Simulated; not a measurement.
# Sb2Li2P2, a composed functional: a self-consistent calculation at fixed positions

Program: an electronic-structure code (development build), plane waves with its own PAW datasets. The cell is a known structure type with other elements put in, then strained and with its atoms displaced. It was generated, and needn't be a real material.

## Input

Lengths are in Å, energies in eV and positions fractional. Keys for the starting density, mixing and convergence are left out.

```yaml
crystal:
  lattice:
    - [4.16174, 0.008927, -0.021923]
    - [0.008927, 4.211309, 0.030116]
    - [-0.03656, 0.050224, 7.054988]
  atoms:
    - { symbol: Sb, position: [0.970999, 0.062307, 0.93773] }
    - { symbol: Sb, position: [0.502693, 0.509436, 0.979552] }
    - { symbol: Li, position: [0.563601, 0.026898, 0.638494] }
    - { symbol: Li, position: [0.065536, 0.473401, 0.320583] }
    - { symbol: P, position: [0.42759, 0.05856, 0.266865] }
    - { symbol: P, position: [0.982121, 0.491308, 0.783044] }
kpoints:
  mp_grid: { grid: [4, 4, 3], shift: [0.5, 0.5, 0.5] }
magnetization:
  spin_polarized: false
scf:
  occupations: { method: fermi_dirac }
  lower_state_search: "off"
hamiltonian:
  pseudopotentials: { kind: paw }
  xc: { exchange: { b88: 0.75, rpbe: 0.25 }, correlation: pbesol }
total_charge: -1
basis:
  ecutwfc: 420
```

## Result

- Free energy: -14944.7688 eV per cell, -2490.7948 eV per atom (its zero depends on the PAW datasets)
- Energy extrapolated to zero smearing: -14944.7130 eV per cell
- Valence electrons: 47
- k-points at the start of the run: 24
- Spin: not polarised

Electrons near each atom are the smooth valence density's integral over a sphere (radii in Å: Sb 1.40, Li 1.40, P 1.39). The spheres may overlap, only waves up to 11 Å⁻¹ are summed, and the values aren't ionic charges.

| Atom | Electrons |
|---|---|
| Sb 1 | 13.72 |
| Sb 2 | 13.44 |
| Li 3 | 2.65 |
| Li 4 | 2.68 |
| P 5 | 4.46 |
| P 6 | 5.25 |

Long-wave Fourier components of the smooth valence density, as its integral over the cell times exp(-iG·r), in electrons:

| h k l | d, Å | Re | Im |
|---|---|---|---|
| 0 0 1 | 7.054 | 23.1 | 6.25 |
| 0 1 0 | 4.211 | -0.89 | -5.68 |
| 1 0 0 | 4.162 | -0.02 | 1.12 |
| 0 1 1 | 3.639 | -1.99 | -1.87 |
| 1 0 -1 | 3.601 | 3.83 | -2.22 |
| 0 1 -1 | 3.593 | -3.07 | -3.19 |
| 1 0 1 | 3.568 | -3.16 | 6.09 |
| 0 0 2 | 3.527 | 10.5 | 10.8 |
| 1 1 0 | 2.966 | 10.6 | -1.54 |
| 1 -1 0 | 2.954 | 9.99 | 5.22 |
| 1 -1 -1 | 2.741 | 18.1 | 0.79 |
| 1 1 1 | 2.737 | 17.5 | 1.48 |
| 1 1 -1 | 2.732 | 16.5 | -7.56 |
| 0 1 2 | 2.723 | 0.55 | -0.90 |

This state isn't known to be the ground state.
